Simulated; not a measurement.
# O6Ti2Co2, PBE +U: a self-consistent calculation at fixed positions

Program: an electronic-structure code (development build), plane waves with its own PAW datasets. The cell matches entry 2310633 of the Crystallography Open Database, at 1.028 times its volume per atom.

## Input

Lengths are in Å, energies in eV and positions fractional. Keys for the starting density, mixing and convergence are left out.

```yaml
crystal:
  lattice:
    - [5.53518658, 0.0, 0.0]
    - [3.17485529, 4.53415809, 0.0]
    - [3.17485529, 1.6527244, 4.22221723]
  atoms:
    - { symbol: O, position: [0.558, 0.956, 0.221] }
    - { symbol: O, position: [0.221, 0.558, 0.956] }
    - { symbol: O, position: [0.956, 0.221, 0.558] }
    - { symbol: O, position: [0.442, 0.044, 0.779] }
    - { symbol: O, position: [0.779, 0.442, 0.044] }
    - { symbol: O, position: [0.044, 0.779, 0.442] }
    - { symbol: Ti, position: [0.1465, 0.1465, 0.1465], spin: 1.0 }
    - { symbol: Ti, position: [0.8535, 0.8535, 0.8535], spin: 1.0 }
    - { symbol: Co, position: [0.3549, 0.3549, 0.3549], spin: 3.0 }
    - { symbol: Co, position: [0.6451, 0.6451, 0.6451], spin: 3.0 }
kpoints:
  mp_grid: { grid: [4, 4, 4], shift: [0.5, 0.5, 0.5] }
magnetization:
  spin_polarized: true
scf:
  occupations: { method: fermi_dirac }
  lower_state_search: "off"
hamiltonian:
  pseudopotentials: { kind: paw }
  xc: pbe
  hubbard:
    projectors: atomic
    sites:
      - { species: Co, l: d, u_eff: 6.29 }
      - { species: Ti, l: d, u_eff: 1.89 }
basis:
  ecutwfc: 420
```

## Result

- Free energy: -18655.0622 eV per cell, -1865.5062 eV per atom (its zero depends on the PAW datasets)
- Energy extrapolated to zero smearing: -18655.0622 eV per cell
- Valence electrons: 94
- k-points at the start of the run: 12
- Spin: collinear
- Total spin moment of the cell: about 6.0 μB

Electrons near each atom are the smooth valence density's integral over a sphere (radii in Å: O 0.95, Ti 1.40, Co 1.39). The spheres may overlap, only waves up to 11 Å⁻¹ are summed, and the values aren't ionic charges. The spin moments are the program's own, from other spheres that don't overlap.

| Atom | Electrons | Spin moment, μB |
|---|---|---|
| O 1 | 5.76 | 0.03 |
| O 2 | 5.76 | 0.03 |
| O 3 | 5.76 | 0.03 |
| O 4 | 5.76 | 0.03 |
| O 5 | 5.76 | 0.03 |
| O 6 | 5.76 | 0.03 |
| Ti 7 | 11.95 | 0.05 |
| Ti 8 | 11.95 | 0.05 |
| Co 9 | 16.27 | 2.63 |
| Co 10 | 16.27 | 2.63 |

Long-wave Fourier components of the smooth valence density, as its integral over the cell times exp(-iG·r), in electrons:

| h k l | d, Å | Re | Im |
|---|---|---|---|
| 1 1 1 | 4.683 | 6.47 | 0.00 |
| 0 0 1 | 4.222 | -4.41 | 0.00 |
| 0 1 0 | 4.222 | -4.41 | 0.00 |
| 1 0 0 | 4.222 | -4.41 | 0.00 |
| 0 1 1 | 3.745 | -15.0 | 0.00 |
| 1 0 1 | 3.745 | -15.0 | 0.00 |
| 1 1 0 | 3.745 | -15.0 | 0.00 |
| 1 1 2 | 2.751 | -29.4 | 0.00 |
| 1 2 1 | 2.751 | -29.4 | 0.00 |
| 2 1 1 | 2.751 | -29.4 | 0.00 |
| 0 1 -1 | 2.556 | 23.8 | 0.00 |
| 1 0 -1 | 2.556 | 23.8 | 0.00 |
| 1 -1 0 | 2.556 | 23.8 | 0.00 |
| 2 2 1 | 2.372 | 1.01 | 0.00 |

This state isn't known to be the ground state.
